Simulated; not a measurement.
# Br6Cs2Cu, PBE: a self-consistent calculation at fixed positions

Program: an electronic-structure code (development build), plane waves with its own PAW datasets. The cell is a known structure type with other elements put in, then strained and with its atoms displaced. It was generated, and needn't be a real material.

## Input

Lengths are in Å, energies in eV and positions fractional. Keys for the starting density, mixing and convergence are left out.

```yaml
crystal:
  lattice:
    - [-3.58066, 3.671466, 5.160417]
    - [3.749019, -3.664705, 5.274763]
    - [3.614297, 3.698342, -5.155634]
  atoms:
    - { symbol: Br, position: [0.190964, 0.211389, 0.9863] }
    - { symbol: Br, position: [0.766317, 0.805028, 0.980395] }
    - { symbol: Br, position: [0.239633, 0.19129, 0.391997] }
    - { symbol: Br, position: [0.197677, 0.807068, 0.035046] }
    - { symbol: Br, position: [0.818499, 0.834716, 0.651364] }
    - { symbol: Br, position: [0.812303, 0.217421, 0.017703] }
    - { symbol: Cs, position: [0.765317, 0.231091, 0.485589] }
    - { symbol: Cs, position: [0.265105, 0.775565, 0.509767] }
    - { symbol: Cu, position: [0.010515, 0.995624, 0.032659] }
kpoints:
  mp_grid: { grid: [3, 3, 4], shift: [0.5, 0.0, 0.0] }
magnetization:
  spin_polarized: false
scf:
  occupations: { method: fermi_dirac }
  lower_state_search: "off"
hamiltonian:
  pseudopotentials: { kind: paw }
  xc: pbe
basis:
  ecutwfc: 420
```

## Result

- Free energy: -34663.8025 eV per cell, -3851.5336 eV per atom (its zero depends on the PAW datasets)
- Energy extrapolated to zero smearing: -34663.7224 eV per cell
- Valence electrons: 79
- k-points at the start of the run: 19
- Spin: not polarised

Electrons near each atom are the smooth valence density's integral over a sphere (radii in Å: Br 1.40, Cs 1.40, Cu 1.40). The spheres may overlap, only waves up to 11 Å⁻¹ are summed, and the values aren't ionic charges.

| Atom | Electrons |
|---|---|
| Br 1 | 6.20 |
| Br 2 | 6.50 |
| Br 3 | 6.71 |
| Br 4 | 6.66 |
| Br 5 | 6.55 |
| Br 6 | 6.29 |
| Cs 7 | 6.69 |
| Cs 8 | 6.70 |
| Cu 9 | 21.19 |

Long-wave Fourier components of the smooth valence density, as its integral over the cell times exp(-iG·r), in electrons:

| h k l | d, Å | Re | Im |
|---|---|---|---|
| 0 1 0 | 6.107 | 30.7 | -0.42 |
| 1 0 0 | 6.022 | 26.7 | -1.39 |
| 0 1 -1 | 6.016 | 26.1 | 3.88 |
| 1 0 -1 | 5.924 | 29.5 | 2.94 |
| 0 0 1 | 5.232 | 18.4 | -3.32 |
| 1 1 -1 | 5.215 | 16.5 | 3.90 |
| 1 -1 0 | 5.184 | 17.2 | -0.21 |
| 1 1 0 | 3.738 | 19.1 | -1.43 |
| 0 2 -1 | 3.718 | 17.9 | 4.65 |
| 1 -1 1 | 3.685 | 18.1 | -0.60 |
| 1 -1 -1 | 3.680 | 21.4 | 0.22 |
| 1 1 -2 | 3.651 | 18.9 | 6.89 |
| 2 0 -1 | 3.637 | 18.3 | -3.87 |
| 1 2 -1 | 3.184 | 11.4 | 2.95 |

This state isn't known to be the ground state.
